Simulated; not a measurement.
# KO2Cr, revPBE: a self-consistent calculation at fixed positions

Program: an electronic-structure code (development build), plane waves with its own PAW datasets. The cell matches entry 1534559 of the Crystallography Open Database, at 0.994 times its volume per atom.

## Input

Lengths are in Å, energies in eV and positions fractional. Keys for the starting density, mixing and convergence are left out.

```yaml
crystal:
  lattice:
    - [1.518791, 0.87687799, 5.95102608]
    - [-1.518791, 0.87687799, 5.95102608]
    - [0.0, -1.75375598, 5.95102608]
  atoms:
    - { symbol: K, position: [0.0, 0.0, 0.0] }
    - { symbol: O, position: [0.2241, 0.2241, 0.2241] }
    - { symbol: O, position: [0.7759, 0.7759, 0.7759] }
    - { symbol: Cr, position: [0.5, 0.5, 0.5] }
kpoints:
  mp_grid: { grid: [7, 7, 7], shift: [0.0, 0.0, 0.0] }
magnetization:
  spin_polarized: false
scf:
  occupations: { method: fermi_dirac, width: 0.1168 }
  lower_state_search: "off"
hamiltonian:
  pseudopotentials: { kind: paw }
  xc: revpbe
basis:
  ecutwfc: 420
```

## Result

- Free energy: -6059.8479 eV per cell, -1514.9620 eV per atom (its zero depends on the PAW datasets)
- Energy extrapolated to zero smearing: -6059.7390 eV per cell
- Valence electrons: 35
- k-points at the start of the run: 44
- Spin: not polarised

Electrons near each atom are the smooth valence density's integral over a sphere (radii in Å: K 1.40, O 0.95, Cr 1.40). The spheres may overlap, only waves up to 11 Å⁻¹ are summed, and the values aren't ionic charges.

| Atom | Electrons |
|---|---|
| K 1 | 8.00 |
| O 2 | 5.70 |
| O 3 | 5.70 |
| Cr 4 | 13.90 |

Long-wave Fourier components of the smooth valence density, as its integral over the cell times exp(-iG·r), in electrons:

| h k l | d, Å | Re | Im |
|---|---|---|---|
| 1 1 1 | 5.951 | -10.2 | 0.00 |
| 2 2 2 | 2.975 | 9.06 | 0.00 |
| 1 0 0 | 2.603 | -2.75 | 0.00 |
| 0 1 0 | 2.603 | -2.75 | 0.00 |
| 0 0 1 | 2.603 | -2.75 | 0.00 |
| 0 1 1 | 2.523 | 4.98 | 0.00 |
| 1 0 1 | 2.523 | 4.98 | 0.00 |
| 1 1 0 | 2.523 | 4.98 | 0.00 |
| 1 1 2 | 2.266 | 16.8 | 0.00 |
| 1 2 1 | 2.266 | 16.8 | 0.00 |
| 2 1 1 | 2.266 | 16.8 | 0.00 |
| 1 2 2 | 2.118 | 0.93 | 0.00 |
| 2 1 2 | 2.118 | 0.93 | 0.00 |
| 2 2 1 | 2.118 | 0.93 | 0.00 |

This state isn't known to be the ground state.
